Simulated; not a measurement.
# Bi2Ni2O10P2, PBE: a self-consistent calculation at fixed positions

Program: an electronic-structure code (development build), plane waves with its own PAW datasets. The cell is disordered. It was generated, and needn't be a real material.

## Input

Lengths are in Å, energies in eV and positions fractional. Keys for the starting density, mixing and convergence are left out.

```yaml
crystal:
  lattice:
    - [6.257484, -0.666972, 0.086072]
    - [0.666231, 5.920684, 0.280514]
    - [-0.229933, 0.0342, 5.477182]
  atoms:
    - { symbol: Bi, position: [0.805615, 0.327556, 0.6893] }
    - { symbol: Bi, position: [0.957913, 0.576557, 0.150475] }
    - { symbol: Ni, position: [0.323378, 0.489724, 0.839147] }
    - { symbol: Ni, position: [0.68596, 0.843068, 0.583686] }
    - { symbol: O, position: [0.226243, 0.679925, 0.473029] }
    - { symbol: O, position: [0.293987, 0.888878, 0.726702] }
    - { symbol: P, position: [0.564844, 0.798246, 0.044277] }
    - { symbol: P, position: [0.854988, 0.077998, 0.149356] }
    - { symbol: O, position: [0.482529, 0.069896, 0.295902] }
    - { symbol: O, position: [0.594959, 0.534032, 0.346817] }
    - { symbol: O, position: [0.99388, 0.957375, 0.812747] }
    - { symbol: O, position: [0.589913, 0.31992, 0.091861] }
    - { symbol: O, position: [0.37284, 0.11032, 0.962534] }
    - { symbol: O, position: [0.037314, 0.93656, 0.471022] }
    - { symbol: O, position: [0.434042, 0.170061, 0.620713] }
    - { symbol: O, position: [0.216842, 0.918007, 0.189921] }
kpoints:
  mp_grid: { grid: [3, 3, 4], shift: [0.5, 0.5, 0.5] }
magnetization:
  spin_polarized: false
scf:
  occupations: { method: fermi_dirac }
  lower_state_search: "off"
hamiltonian:
  pseudopotentials: { kind: paw }
  xc: pbe
basis:
  ecutwfc: 420
```

## Result

- Free energy: -43618.3045 eV per cell, -2726.1440 eV per atom (its zero depends on the PAW datasets)
- Energy extrapolated to zero smearing: -43618.0811 eV per cell
- Valence electrons: 136
- k-points at the start of the run: 18
- Spin: not polarised

Electrons near each atom are the smooth valence density's integral over a sphere (radii in Å: Bi 1.40, Ni 1.38, O 0.95, P 1.39). The spheres may overlap, only waves up to 11 Å⁻¹ are summed, and the values aren't ionic charges.

| Atom | Electrons |
|---|---|
| Bi 1 | 12.63 |
| Bi 2 | 12.66 |
| Ni 3 | 17.04 |
| Ni 4 | 17.08 |
| O 5 | 5.31 |
| O 6 | 5.26 |
| P 7 | 4.19 |
| P 8 | 4.25 |
| O 9 | 5.32 |
| O 10 | 5.40 |
| O 11 | 5.37 |
| O 12 | 5.39 |
| O 13 | 5.32 |
| O 14 | 5.32 |
| O 15 | 5.31 |
| O 16 | 5.31 |

Long-wave Fourier components of the smooth valence density, as the integral over the cell of the density times exp(-iG·r), in electrons:

| h k l | d, Å | Re | Im |
|---|---|---|---|
| 1 0 0 | 6.291 | -11.1 | 1.84 |
| 0 1 0 | 5.957 | 1.57 | 9.70 |
| 0 0 1 | 5.473 | -3.64 | 15.3 |
| 1 1 0 | 4.343 | 1.91 | 10.5 |
| 1 -1 0 | 4.309 | -3.51 | -6.87 |
| 1 0 -1 | 4.190 | -2.36 | -8.92 |
| 0 1 1 | 4.132 | -9.01 | -13.5 |
| 1 0 1 | 4.071 | 6.17 | -21.3 |
| 0 1 -1 | 3.936 | -19.4 | -12.1 |
| 1 -1 -1 | 3.480 | 18.4 | -15.9 |
| 1 1 1 | 3.428 | -3.34 | 11.3 |
| 1 1 -1 | 3.377 | 9.15 | -1.34 |
| 1 -1 1 | 3.298 | -23.1 | 1.60 |
| 2 0 0 | 3.145 | -9.41 | 8.94 |

This state isn't known to be the ground state. Spin polarisation was switched off, and a magnetic state may lie much lower.
